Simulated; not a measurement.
# O4Sc2Rb2, PBE: a self-consistent calculation at fixed positions

Program: an electronic-structure code (development build), plane waves with its own PAW datasets. The cell matches entry 1528203 of the Crystallography Open Database, at 1.048 times its volume per atom.

## Input

Lengths are in Å, energies in eV and positions fractional. Keys for the starting density, mixing and convergence are left out.

```yaml
crystal:
  lattice:
    - [3.302444, 0.0, 0.0]
    - [-1.651222, 2.860001, 0.0]
    - [0.0, 0.0, 12.988325]
  atoms:
    - { symbol: O, position: [0.3333, 0.6667, 0.0837] }
    - { symbol: O, position: [0.6666, 0.3333, 0.5837] }
    - { symbol: O, position: [0.3333, 0.6667, 0.4163] }
    - { symbol: O, position: [0.6667, 0.3334, 0.9163] }
    - { symbol: Sc, position: [0.0, 0.0, 0.0] }
    - { symbol: Sc, position: [0.0, 0.0, 0.5] }
    - { symbol: Rb, position: [0.6667, 0.3333, 0.25] }
    - { symbol: Rb, position: [0.3334, 0.6667, 0.75] }
kpoints:
  mp_grid: { grid: [6, 6, 2], shift: [0.0, 0.0, 0.5] }
magnetization:
  spin_polarized: false
scf:
  occupations: { method: cold, width: 0.1054 }
  lower_state_search: "off"
hamiltonian:
  pseudopotentials: { kind: paw }
  xc: pbe
basis:
  ecutwfc: 420
```

## Result

- Free energy: -13087.3516 eV per cell, -1635.9189 eV per atom (its zero depends on the PAW datasets)
- Energy extrapolated to zero smearing: -13087.3516 eV per cell
- Valence electrons: 64
- k-points at the start of the run: 36
- Spin: not polarised

Electrons near each atom are the smooth valence density's integral over a sphere (radii in Å: O 0.95, Sc 1.40, Rb 1.40). The spheres may overlap, only waves up to 11 Å⁻¹ are summed, and the values aren't ionic charges.

| Atom | Electrons |
|---|---|
| O 1 | 5.66 |
| O 2 | 5.66 |
| O 3 | 5.66 |
| O 4 | 5.66 |
| Sc 5 | 9.77 |
| Sc 6 | 9.77 |
| Rb 7 | 7.54 |
| Rb 8 | 7.54 |

Long-wave Fourier components of the smooth valence density, as the integral over the cell of the density times exp(-iG·r), in electrons:

| h k l | d, Å | Re | Im |
|---|---|---|---|
| 0 0 2 | 6.494 | 15.7 | 0.00 |
| 0 0 4 | 3.247 | 12.6 | 0.00 |
| 0 1 0 | 2.860 | -0.81 | 0.00 |
| 1 0 0 | 2.860 | -0.82 | 0.00 |
| 1 -1 0 | 2.860 | -0.82 | 0.00 |
| 0 1 1 | 2.793 | 1.03 | 0.00 |
| 0 1 -1 | 2.793 | -1.03 | 0.00 |
| 1 0 1 | 2.793 | -1.03 | 0.00 |
| 1 0 -1 | 2.793 | 1.03 | 0.00 |
| 1 -1 1 | 2.793 | 1.03 | 0.00 |
| 1 -1 -1 | 2.793 | -1.03 | 0.00 |
| 0 1 2 | 2.617 | 10.5 | 0.00 |
| 0 1 -2 | 2.617 | 10.5 | 0.00 |
| 1 0 2 | 2.617 | 10.5 | 0.00 |

This state isn't known to be the ground state.
